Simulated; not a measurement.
# Tb2Sb2, r2SCAN: a self-consistent calculation at fixed positions

Program: an electronic-structure code (development build), plane waves with its own PAW datasets. The cell is a known structure type with other elements put in, at an estimated volume. It was generated, and needn't be a real material.

## Input

Lengths are in Å, energies in eV and positions fractional. Keys for the starting density, mixing and convergence are left out.

```yaml
crystal:
  lattice:
    - [6.22998832, 3.11499416, 3.11499416]
    - [3.11499416, 6.22998832, 3.11499416]
    - [3.11499416, 3.11499416, 6.22998832]
  atoms:
    - { symbol: Tb, position: [0.0, 0.0, 0.0], spin: 6.0 }
    - { symbol: Tb, position: [0.5, 0.5, 0.5], spin: -6.0 }
    - { symbol: Sb, position: [0.25, 0.25, 0.25] }
    - { symbol: Sb, position: [0.75, 0.75, 0.75] }
kpoints:
  mp_grid: { grid: [5, 5, 5], shift: [0.5, 0.5, 0.5] }
magnetization:
  spin_polarized: true
scf:
  occupations: { method: fermi_dirac, width: 0.0368 }
hamiltonian:
  pseudopotentials: { kind: paw }
  xc: r2scan
basis:
  ecutwfc: 500
```

## Result

- Free energy: -32917.6037 eV per cell, -8229.4009 eV per atom (its zero depends on the PAW datasets)
- Energy extrapolated to zero smearing: -32917.6023 eV per cell
- Valence electrons: 68
- k-points at the start of the run: 19
- Spin: collinear
- Total spin moment of the cell: about 0.0 μB

Electrons near each atom are the smooth valence density's integral over a sphere (radii in Å: Tb 1.40, Sb 1.40). The spheres may overlap, only waves up to 11 Å⁻¹ are summed, and the values aren't ionic charges. The spin moments are the program's own, from other spheres that don't overlap.

| Atom | Electrons | Spin moment, μB |
|---|---|---|
| Tb 1 | 16.64 | 5.98 |
| Tb 2 | 16.64 | -5.98 |
| Sb 3 | 13.34 | 0.00 |
| Sb 4 | 13.34 | 0.00 |

Long-wave Fourier components of the smooth valence density, as its integral over the cell times exp(-iG·r), in electrons:

| h k l | d, Å | Re | Im |
|---|---|---|---|
| 0 1 1 | 3.597 | 5.39 | 0.00 |
| 1 0 1 | 3.597 | 5.39 | 0.00 |
| 1 1 0 | 3.597 | 5.39 | 0.00 |
| 2 2 2 | 3.597 | 5.40 | 0.00 |
| 1 1 2 | 3.115 | 42.0 | 0.00 |
| 1 2 1 | 3.115 | 42.0 | 0.00 |
| 2 1 1 | 3.115 | 42.0 | 0.00 |
| 1 0 -1 | 2.203 | 30.2 | 0.00 |
| 1 -1 0 | 2.203 | 30.2 | 0.00 |
| 2 3 3 | 2.203 | 30.2 | 0.00 |
| 0 1 -1 | 2.203 | 30.2 | 0.00 |
| 3 2 3 | 2.203 | 30.2 | 0.00 |
| 3 3 2 | 2.203 | 30.2 | 0.00 |
| 1 3 2 | 1.878 | 3.37 | 0.00 |

This state isn't known to be the ground state. An open f shell has many self-consistent states, and a run often ends in a higher one.
